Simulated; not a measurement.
# Hf4O8, r2SCAN: a self-consistent calculation at fixed positions

Program: an electronic-structure code (development build), plane waves with its own PAW datasets. The cell is strained, with displaced atoms. It was generated, and needn't be a real material.

## Input

Lengths are in Å, energies in eV and positions fractional. Keys for the starting density, mixing and convergence are left out.

```yaml
crystal:
  lattice:
    - [5.225322, -0.016425, -0.040734]
    - [-0.016537, 5.287076, -0.029163]
    - [-0.884721, -0.027028, 5.166047]
  atoms:
    - { symbol: Hf, position: [0.272123, 0.059581, 0.2219] }
    - { symbol: Hf, position: [0.7308, 0.537797, 0.285152] }
    - { symbol: Hf, position: [0.70529, 0.952742, 0.791313] }
    - { symbol: Hf, position: [0.288011, 0.441579, 0.70488] }
    - { symbol: O, position: [0.071219, 0.330949, 0.346703] }
    - { symbol: O, position: [0.970814, 0.793003, 0.145181] }
    - { symbol: O, position: [0.957609, 0.666565, 0.65541] }
    - { symbol: O, position: [0.083773, 0.15137, 0.832606] }
    - { symbol: O, position: [0.481495, 0.758517, 0.483692] }
    - { symbol: O, position: [0.510329, 0.249242, 0.032597] }
    - { symbol: O, position: [0.569879, 0.236543, 0.554235] }
    - { symbol: O, position: [0.506388, 0.762681, 0.041539] }
kpoints:
  mp_grid: { grid: [4, 4, 4], shift: [0.5, 0.5, 0.5] }
magnetization:
  spin_polarized: false
scf:
  occupations: { method: fermi_dirac }
  lower_state_search: "off"
hamiltonian:
  pseudopotentials: { kind: paw }
  xc: r2scan
total_charge: 1
basis:
  ecutwfc: 500
```

## Result

- Free energy: -67516.7835 eV per cell, -5626.3986 eV per atom (its zero depends on the PAW datasets)
- Energy extrapolated to zero smearing: -67516.7021 eV per cell
- Valence electrons: 151
- k-points at the start of the run: 32
- Spin: not polarised

Electrons near each atom are the smooth valence density's integral over a sphere (radii in Å: Hf 1.40, O 0.95). The spheres may overlap, only waves up to 11 Å⁻¹ are summed, and the values aren't ionic charges.

| Atom | Electrons |
|---|---|
| Hf 1 | 24.32 |
| Hf 2 | 24.28 |
| Hf 3 | 24.17 |
| Hf 4 | 24.15 |
| O 5 | 5.86 |
| O 6 | 5.71 |
| O 7 | 5.69 |
| O 8 | 5.74 |
| O 9 | 5.80 |
| O 10 | 5.86 |
| O 11 | 5.84 |
| O 12 | 5.83 |

Long-wave Fourier components of the smooth valence density, as its integral over the cell times exp(-iG·r), in electrons:

| h k l | d, Å | Re | Im |
|---|---|---|---|
| 0 1 0 | 5.287 | 0.07 | -3.57 |
| 0 0 1 | 5.159 | -1.57 | -1.56 |
| 1 0 0 | 5.143 | -17.9 | -0.63 |
| 1 0 -1 | 4.014 | -0.01 | 4.68 |
| 0 1 -1 | 3.713 | 20.7 | -0.78 |
| 1 -1 0 | 3.702 | 24.0 | -3.36 |
| 1 1 0 | 3.672 | -29.8 | -0.35 |
| 0 1 1 | 3.671 | 23.3 | 4.43 |
| 1 0 1 | 3.358 | -1.36 | -1.79 |
| 1 1 -1 | 3.201 | 63.5 | 0.77 |
| 1 -1 -1 | 3.193 | 63.9 | -2.08 |
| 1 -1 1 | 2.851 | -53.2 | -0.89 |
| 1 1 1 | 2.818 | -59.6 | 0.95 |
| 0 2 0 | 2.643 | 24.9 | -0.01 |

This state isn't known to be the ground state.
